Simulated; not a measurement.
# OMg2, ωPBEh: a self-consistent calculation at fixed positions

Program: an electronic-structure code (development build), plane waves with its own PAW datasets. The cell is a known structure type with other elements put in, then strained and with its atoms displaced. It was generated, and needn't be a real material.

## Input

Lengths are in Å, energies in eV and positions fractional. Keys for the starting density, mixing and convergence are left out.

```yaml
crystal:
  lattice:
    - [0.036438, 2.946915, 2.89314]
    - [3.004558, 0.000802, 2.928777]
    - [2.980067, 2.95806, 0.025293]
  atoms:
    - { symbol: O, position: [0.992704, 0.015115, 0.985576] }
    - { symbol: Mg, position: [0.24773, 0.249377, 0.26583] }
    - { symbol: Mg, position: [0.743213, 0.76718, 0.74608] }
kpoints:
  mp_grid: { grid: [3, 3, 3], shift: [0, 0, 0] }
magnetization:
  spin_polarized: false
scf:
  occupations: { method: fermi_dirac }
hamiltonian:
  pseudopotentials: { kind: paw }
  xc: wpbeh
basis:
  ecutwfc: 420
```

## Result

The hybrid ran on the mesh above. Its free energy and density were then corrected to a 5×5×5 mesh, by adding the change that a PBE run showed between the two meshes.

- Free energy: -4415.9829 eV per cell, -1471.9943 eV per atom (its zero depends on the PAW datasets)
- Valence electrons: 26
- k-points at the start of the run: 14
- Spin: not polarised

Electrons near each atom are the smooth valence density's integral over a sphere (radii in Å: O 0.95, Mg 1.40). The spheres may overlap, only waves up to 11 Å⁻¹ are summed, and the values aren't ionic charges.

| Atom | Electrons |
|---|---|
| O 1 | 5.52 |
| Mg 2 | 8.77 |
| Mg 3 | 8.77 |

Long-wave Fourier components of the smooth valence density, as its integral over the cell times exp(-iG·r), in electrons:

| h k l | d, Å | Re | Im |
|---|---|---|---|
| 1 1 1 | 3.420 | 5.05 | 0.17 |
| 0 1 0 | 3.419 | 5.58 | -0.49 |
| 0 0 1 | 3.381 | 3.80 | 0.46 |
| 1 0 0 | 3.364 | 4.52 | 0.21 |
| 0 1 1 | 2.974 | -9.37 | 1.25 |
| 1 0 1 | 2.952 | -9.39 | 0.77 |
| 1 1 0 | 2.898 | -9.33 | 0.10 |
| 1 1 2 | 2.099 | 14.9 | -0.75 |
| 1 2 1 | 2.097 | 15.0 | -1.51 |
| 1 -1 0 | 2.091 | 14.9 | 1.39 |
| 0 1 -1 | 2.072 | 14.8 | -0.74 |
| 2 1 1 | 2.064 | 14.8 | -0.11 |
| 1 0 -1 | 2.054 | 14.8 | 0.64 |
| 1 2 2 | 1.800 | 2.17 | 0.14 |

This state isn't known to be the ground state.
